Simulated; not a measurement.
# O6WBa2Ni, PBE with spin-orbit coupling: a self-consistent calculation at fixed positions

Program: an electronic-structure code (development build), plane waves with its own PAW datasets. The cell is strained, with displaced atoms. It was generated, and needn't be a real material.

## Input

Lengths are in Å, energies in eV and positions fractional. Keys for the starting density, mixing and convergence are left out.

```yaml
crystal:
  lattice:
    - [-0.010964, 4.092901, 4.065043]
    - [4.123897, -0.004713, 4.058792]
    - [4.109077, 4.07183, 0.010107]
  atoms:
    - { symbol: O, position: [0.738134, 0.234926, 0.269545] }
    - { symbol: O, position: [0.242977, 0.785993, 0.202136] }
    - { symbol: O, position: [0.214099, 0.790372, 0.780679] }
    - { symbol: O, position: [0.741199, 0.241157, 0.801675] }
    - { symbol: O, position: [0.226294, 0.229019, 0.762496] }
    - { symbol: O, position: [0.715079, 0.818878, 0.198916] }
    - { symbol: W, position: [0.976431, 0.032378, 0.010903] }
    - { symbol: Ba, position: [0.301527, 0.220004, 0.231815] }
    - { symbol: Ba, position: [0.771616, 0.740077, 0.786398] }
    - { symbol: Ni, position: [0.464716, 0.522397, 0.464958] }
kpoints:
  mp_grid: { grid: [4, 4, 4], shift: [0.0, 0.5, 0.5] }
magnetization:
  noncollinear: true
  spin_orbit: true
scf:
  occupations: { method: fermi_dirac, width: 0.1405 }
hamiltonian:
  pseudopotentials: { kind: paw_fr }
  xc: pbe
basis:
  ecutwfc: 420
```

## Result

- Free energy: -31568.0960 eV per cell, -3156.8096 eV per atom (its zero depends on the PAW datasets)
- Energy extrapolated to zero smearing: -31567.9292 eV per cell
- Valence electrons: 88
- k-points at the start of the run: 32
- Spin: spinor wavefunctions, with every site's spin moment under 0.01 μB

Electrons near each atom are the smooth valence density's integral over a sphere (radii in Å: O 0.95, W 1.40, Ba 1.40, Ni 1.38). The spheres may overlap, only waves up to 11 Å⁻¹ are summed, and the values aren't ionic charges.

| Atom | Electrons |
|---|---|
| O 1 | 5.75 |
| O 2 | 5.76 |
| O 3 | 5.69 |
| O 4 | 5.78 |
| O 5 | 5.77 |
| O 6 | 5.76 |
| W 7 | 13.98 |
| Ba 8 | 7.49 |
| Ba 9 | 7.44 |
| Ni 10 | 17.39 |

Long-wave Fourier components of the smooth valence density, as its integral over the cell times exp(-iG·r), in electrons:

| h k l | d, Å | Re | Im |
|---|---|---|---|
| 1 0 0 | 4.735 | -6.00 | -1.67 |
| 0 1 0 | 4.725 | 1.60 | -0.43 |
| 1 1 1 | 4.718 | -2.84 | -5.64 |
| 0 0 1 | 4.702 | 2.80 | -4.06 |
| 0 1 1 | 4.122 | 24.3 | -0.94 |
| 1 0 1 | 4.085 | 22.9 | 12.9 |
| 1 1 0 | 4.057 | 24.2 | 1.83 |
| 1 -1 0 | 2.910 | 15.8 | 4.51 |
| 1 2 1 | 2.893 | 18.0 | -0.13 |
| 1 1 2 | 2.892 | 16.3 | 8.97 |
| 1 0 -1 | 2.890 | 17.4 | -2.28 |
| 2 1 1 | 2.884 | 16.0 | 1.97 |
| 0 1 -1 | 2.873 | 18.6 | -1.11 |
| 1 -1 -1 | 2.484 | -9.89 | -1.02 |

A later search on this cell and these settings reached a state 57 meV per atom lower, so the state above isn't the ground state.
